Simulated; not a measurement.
# La2GeMgO6, a composed functional: a self-consistent calculation at fixed positions

Program: an electronic-structure code (development build), plane waves with its own PAW datasets. The cell is disordered. It was generated, and needn't be a real material.

## Input

Lengths are in Å, energies in eV and positions fractional. Keys for the starting density, mixing and convergence are left out.

```yaml
crystal:
  lattice:
    - [4.592138, 0.025053, 0.162101]
    - [0.905271, 5.541742, 0.122832]
    - [0.270041, -0.720922, 4.979011]
  atoms:
    - { symbol: La, position: [0.980659, 0.760604, 0.502939] }
    - { symbol: Ge, position: [0.644277, 0.188578, 0.833741] }
    - { symbol: Mg, position: [0.251795, 0.789708, 0.982908] }
    - { symbol: O, position: [0.685614, 0.86251, 0.952889] }
    - { symbol: O, position: [0.520271, 0.581147, 0.540552] }
    - { symbol: O, position: [0.449946, 0.874473, 0.639813] }
    - { symbol: O, position: [0.705803, 0.44108, 0.129281] }
    - { symbol: O, position: [0.832592, 0.303684, 0.522814] }
    - { symbol: O, position: [0.580249, 0.74549, 0.222562] }
    - { symbol: La, position: [0.368779, 0.197448, 0.352562] }
kpoints:
  mp_grid: { grid: [4, 4, 4], shift: [0.0, 0.5, 0.0] }
magnetization:
  spin_polarized: false
scf:
  occupations: { method: cold, width: 0.1089 }
  lower_state_search: "off"
hamiltonian:
  pseudopotentials: { kind: paw }
  xc: { exchange: r2scan, correlation: pbesol }
basis:
  ecutwfc: 500
```

## Result

- Free energy: -22194.5760 eV per cell, -2219.4576 eV per atom (its zero depends on the PAW datasets)
- Energy extrapolated to zero smearing: -22194.5777 eV per cell
- Valence electrons: 82
- k-points at the start of the run: 32
- Spin: not polarised

Electrons near each atom are the smooth valence density's integral over a sphere (radii in Å: La 1.40, Ge 1.40, Mg 1.40, O 0.95). The spheres may overlap, only waves up to 11 Å⁻¹ are summed, and the values aren't ionic charges.

| Atom | Electrons |
|---|---|
| La 1 | 8.41 |
| Ge 2 | 13.53 |
| Mg 3 | 9.45 |
| O 4 | 5.74 |
| O 5 | 5.64 |
| O 6 | 5.78 |
| O 7 | 5.62 |
| O 8 | 5.69 |
| O 9 | 5.69 |
| La 10 | 8.39 |

Long-wave Fourier components of the smooth valence density, as its integral over the cell times exp(-iG·r), in electrons:

| h k l | d, Å | Re | Im |
|---|---|---|---|
| 0 1 0 | 5.492 | 5.30 | 6.35 |
| 0 0 1 | 4.978 | -1.43 | 4.22 |
| 1 0 0 | 4.504 | -20.9 | 13.0 |
| 0 1 -1 | 3.948 | 2.70 | -4.91 |
| 1 1 0 | 3.835 | 8.45 | -2.93 |
| 1 0 1 | 3.536 | -9.16 | -0.21 |
| 0 1 1 | 3.474 | 9.20 | 11.3 |
| 1 -1 0 | 3.212 | -14.2 | -4.86 |
| 1 0 -1 | 3.173 | -0.12 | 4.78 |
| 1 1 1 | 3.042 | -4.48 | 10.2 |
| 1 1 -1 | 3.033 | 12.5 | -2.33 |
| 1 -1 1 | 2.908 | -11.1 | -13.2 |
| 0 2 0 | 2.746 | -21.5 | 5.44 |
| 1 2 0 | 2.556 | 1.91 | 4.27 |

This state isn't known to be the ground state.
